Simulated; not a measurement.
# Tl2Ti2C2S10, r2SCAN: a self-consistent calculation at fixed positions

Program: an electronic-structure code (development build), plane waves with its own PAW datasets. The cell is a known structure type with other elements put in, then strained and with its atoms displaced. It was generated, and needn't be a real material.

## Input

Lengths are in Å, energies in eV and positions fractional. Keys for the starting density, mixing and convergence are left out.

```yaml
crystal:
  lattice:
    - [6.129388, -0.140795, -0.071109]
    - [-0.391925, 6.912098, -0.024048]
    - [-1.217401, -2.520528, 8.550424]
  atoms:
    - { symbol: Tl, position: [0.279281, 0.309949, 0.539258] }
    - { symbol: Tl, position: [0.72104, 0.676292, 0.450562] }
    - { symbol: Ti, position: [0.504563, 0.25253, 0.996425] }
    - { symbol: Ti, position: [0.486665, 0.720311, 0.994756] }
    - { symbol: C, position: [0.718661, 0.107971, 0.251666] }
    - { symbol: C, position: [0.283763, 0.90418, 0.737539] }
    - { symbol: S, position: [0.407919, 0.056031, 0.182947] }
    - { symbol: S, position: [0.608637, 0.93733, 0.820979] }
    - { symbol: S, position: [0.357172, 0.556545, 0.150095] }
    - { symbol: S, position: [0.667575, 0.453576, 0.85627] }
    - { symbol: S, position: [0.84892, 0.293115, 0.171499] }
    - { symbol: S, position: [0.176339, 0.693247, 0.825226] }
    - { symbol: S, position: [0.162698, 0.175777, 0.832434] }
    - { symbol: S, position: [0.833276, 0.843817, 0.178738] }
    - { symbol: S, position: [0.762595, 0.180875, 0.496084] }
    - { symbol: S, position: [0.218825, 0.804667, 0.498594] }
kpoints:
  mp_grid: { grid: [3, 3, 2], shift: [0.0, 0.0, 0.0] }
magnetization:
  spin_polarized: false
scf:
  occupations: { method: fermi_dirac, width: 0.092 }
  lower_state_search: "off"
hamiltonian:
  pseudopotentials: { kind: paw }
  xc: r2scan
basis:
  ecutwfc: 500
```

## Result

- Free energy: -37491.4223 eV per cell, -2343.2139 eV per atom (its zero depends on the PAW datasets)
- Energy extrapolated to zero smearing: -37491.2841 eV per cell
- Valence electrons: 118
- k-points at the start of the run: 10
- Spin: not polarised

Electrons near each atom are the smooth valence density's integral over a sphere (radii in Å: Tl 1.40, Ti 1.40, C 1.06, S 1.32). The spheres may overlap, only waves up to 11 Å⁻¹ are summed, and the values aren't ionic charges.

| Atom | Electrons |
|---|---|
| Tl 1 | 11.10 |
| Tl 2 | 11.11 |
| Ti 3 | 11.03 |
| Ti 4 | 11.27 |
| C 5 | 3.78 |
| C 6 | 3.55 |
| S 7 | 5.42 |
| S 8 | 5.33 |
| S 9 | 5.35 |
| S 10 | 5.30 |
| S 11 | 5.47 |
| S 12 | 5.41 |
| S 13 | 5.25 |
| S 14 | 5.28 |
| S 15 | 5.07 |
| S 16 | 5.10 |

Long-wave Fourier components of the smooth valence density, as its integral over the cell times exp(-iG·r), in electrons:

| h k l | d, Å | Re | Im |
|---|---|---|---|
| 0 0 1 | 8.525 | 9.41 | -0.62 |
| 0 1 0 | 6.604 | -0.05 | -0.54 |
| 0 1 -1 | 6.157 | 1.74 | 0.28 |
| 1 0 0 | 6.024 | -27.7 | 0.05 |
| 1 0 -1 | 5.365 | -34.1 | 0.23 |
| 1 -1 0 | 4.754 | 5.81 | 0.77 |
| 0 1 1 | 4.613 | 1.17 | -0.59 |
| 1 0 1 | 4.570 | -4.20 | -0.16 |
| 1 1 -1 | 4.320 | 5.65 | -0.09 |
| 1 -1 1 | 4.293 | -5.38 | 1.21 |
| 0 0 2 | 4.263 | 19.5 | 2.29 |
| 1 1 0 | 4.199 | -2.09 | -0.15 |
| 0 1 -2 | 4.176 | -4.26 | 0.48 |
| 1 -1 -1 | 4.024 | -13.3 | 2.00 |

This state isn't known to be the ground state.
